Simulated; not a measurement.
# InS6, r2SCAN: a self-consistent calculation at fixed positions

Program: an electronic-structure code (development build), plane waves with its own PAW datasets. The system is an isolated atom, molecule or cluster in a periodic box.

## Input

Lengths are in Å, energies in eV and positions fractional. Keys for the starting density, mixing and convergence are left out.

```yaml
crystal:
  lattice:
    - [12.05165, 0.0, 0.0]
    - [0.0, 12.406419, 0.0]
    - [0.0, 0.0, 12.434077]
  atoms:
    - { symbol: In, position: [0.498937801, 0.500785693, 0.497923826] }
    - { symbol: S, position: [0.439088312, 0.347601175, 0.513615778] }
    - { symbol: S, position: [0.35783364, 0.553460704, 0.558917117] }
    - { symbol: S, position: [0.559657086, 0.652398825, 0.487699553] }
    - { symbol: S, position: [0.64216636, 0.436228417, 0.445779945] }
    - { symbol: S, position: [0.443192745, 0.505398152, 0.34682798] }
    - { symbol: S, position: [0.563885821, 0.481225532, 0.65317202] }
kpoints:
  mp_grid: { grid: [1, 1, 1], shift: [0.0, 0.0, 0.0] }
magnetization:
  spin_polarized: false
scf:
  occupations: { method: gaussian, width: 0.0274 }
  lower_state_search: "off"
hamiltonian:
  pseudopotentials: { kind: paw }
  xc: r2scan
basis:
  ecutwfc: 500
```

## Result

- Free energy: -11026.0077 eV per cell, -1575.1440 eV per atom (its zero depends on the PAW datasets)
- Energy extrapolated to zero smearing: -11025.9936 eV per cell
- Valence electrons: 49
- k-points at the start of the run: 1
- Spin: not polarised

Electrons near each atom are the smooth valence density's integral over a sphere (radii in Å: In 1.40, S 1.32). The spheres may overlap, only waves up to 11 Å⁻¹ are summed, and the values aren't ionic charges.

| Atom | Electrons |
|---|---|
| In 1 | 14.20 |
| S 2 | 5.33 |
| S 3 | 5.45 |
| S 4 | 5.38 |
| S 5 | 5.38 |
| S 6 | 5.42 |
| S 7 | 5.26 |

Long-wave Fourier components of the smooth valence density, as its integral over the cell times exp(-iG·r), in electrons:

| h k l | d, Å | Re | Im |
|---|---|---|---|
| 0 0 1 | 12.434 | -41.0 | 0.03 |
| 0 1 0 | 12.406 | -41.0 | -0.72 |
| 1 0 0 | 12.052 | -40.7 | 0.11 |
| 0 1 1 | 8.782 | 33.9 | 0.47 |
| 0 1 -1 | 8.782 | 33.8 | 0.50 |
| 1 0 1 | 8.654 | 34.0 | 0.05 |
| 1 0 -1 | 8.654 | 34.1 | -0.15 |
| 1 1 0 | 8.645 | 34.1 | 0.51 |
| 1 -1 0 | 8.645 | 34.0 | -0.52 |
| 1 1 1 | 7.098 | -27.9 | -0.39 |
| 1 1 -1 | 7.098 | -27.7 | -0.32 |
| 1 -1 1 | 7.098 | -27.5 | 0.08 |
| 1 -1 -1 | 7.098 | -29.0 | 0.49 |
| 0 0 2 | 6.217 | 24.7 | 0.01 |

This state isn't known to be the ground state.
